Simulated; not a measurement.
# Ba2YbReO6, PBE: a self-consistent calculation at fixed positions

Program: an electronic-structure code (development build), plane waves with its own PAW datasets. The cell matches entry 1534227 of the Crystallography Open Database, at 0.991 times its volume per atom.

## Input

Lengths are in Å, energies in eV and positions fractional. Keys for the starting density, mixing and convergence are left out.

```yaml
crystal:
  lattice:
    - [0.0, 4.151206, 4.151206]
    - [4.151206, 0.0, 4.151206]
    - [4.151206, 4.151206, 0.0]
  atoms:
    - { symbol: Ba, position: [0.25, 0.25, 0.25] }
    - { symbol: Ba, position: [0.75, 0.75, 0.75] }
    - { symbol: Yb, position: [0.5, 0.5, 0.5] }
    - { symbol: Re, position: [0.0, 0.0, 0.0] }
    - { symbol: O, position: [0.75, 0.25, 0.25] }
    - { symbol: O, position: [0.25, 0.75, 0.25] }
    - { symbol: O, position: [0.25, 0.75, 0.75] }
    - { symbol: O, position: [0.75, 0.25, 0.75] }
    - { symbol: O, position: [0.25, 0.25, 0.75] }
    - { symbol: O, position: [0.75, 0.75, 0.25] }
kpoints:
  mp_grid: { grid: [4, 4, 4], shift: [0.0, 0.0, 0.0] }
magnetization:
  spin_polarized: false
scf:
  occupations: { method: fermi_dirac }
  lower_state_search: "off"
hamiltonian:
  pseudopotentials: { kind: paw }
  xc: pbe
basis:
  ecutwfc: 420
```

## Result

- Free energy: -39975.9373 eV per cell, -3997.5937 eV per atom (its zero depends on the PAW datasets)
- Energy extrapolated to zero smearing: -39975.8296 eV per cell
- Valence electrons: 95
- k-points at the start of the run: 8
- Spin: not polarised

Electrons near each atom are the smooth valence density's integral over a sphere (radii in Å: Ba 1.40, Yb 1.40, Re 1.40, O 0.95). The spheres may overlap, only waves up to 11 Å⁻¹ are summed, and the values aren't ionic charges.

| Atom | Electrons |
|---|---|
| Ba 1 | 7.37 |
| Ba 2 | 7.37 |
| Yb 3 | 22.89 |
| Re 4 | 13.68 |
| O 5 | 5.69 |
| O 6 | 5.69 |
| O 7 | 5.69 |
| O 8 | 5.69 |
| O 9 | 5.69 |
| O 10 | 5.69 |

Long-wave Fourier components of the smooth valence density, as its integral over the cell times exp(-iG·r), in electrons:

| h k l | d, Å | Re | Im |
|---|---|---|---|
| 0 0 1 | 4.793 | -8.81 | 0.00 |
| 0 1 0 | 4.793 | -8.81 | 0.00 |
| 1 0 0 | 4.793 | -8.81 | 0.00 |
| 1 1 1 | 4.793 | -8.81 | 0.00 |
| 0 1 1 | 4.151 | 29.2 | 0.00 |
| 1 0 1 | 4.151 | 29.2 | 0.00 |
| 1 1 0 | 4.151 | 29.2 | 0.00 |
| 0 1 -1 | 2.935 | 21.7 | 0.00 |
| 1 0 -1 | 2.935 | 21.7 | 0.00 |
| 1 1 2 | 2.935 | 21.7 | 0.00 |
| 1 2 1 | 2.935 | 21.7 | 0.00 |
| 1 -1 0 | 2.935 | 21.7 | 0.00 |
| 2 1 1 | 2.935 | 21.7 | 0.00 |
| 0 1 2 | 2.503 | -8.02 | 0.00 |

This state isn't known to be the ground state.
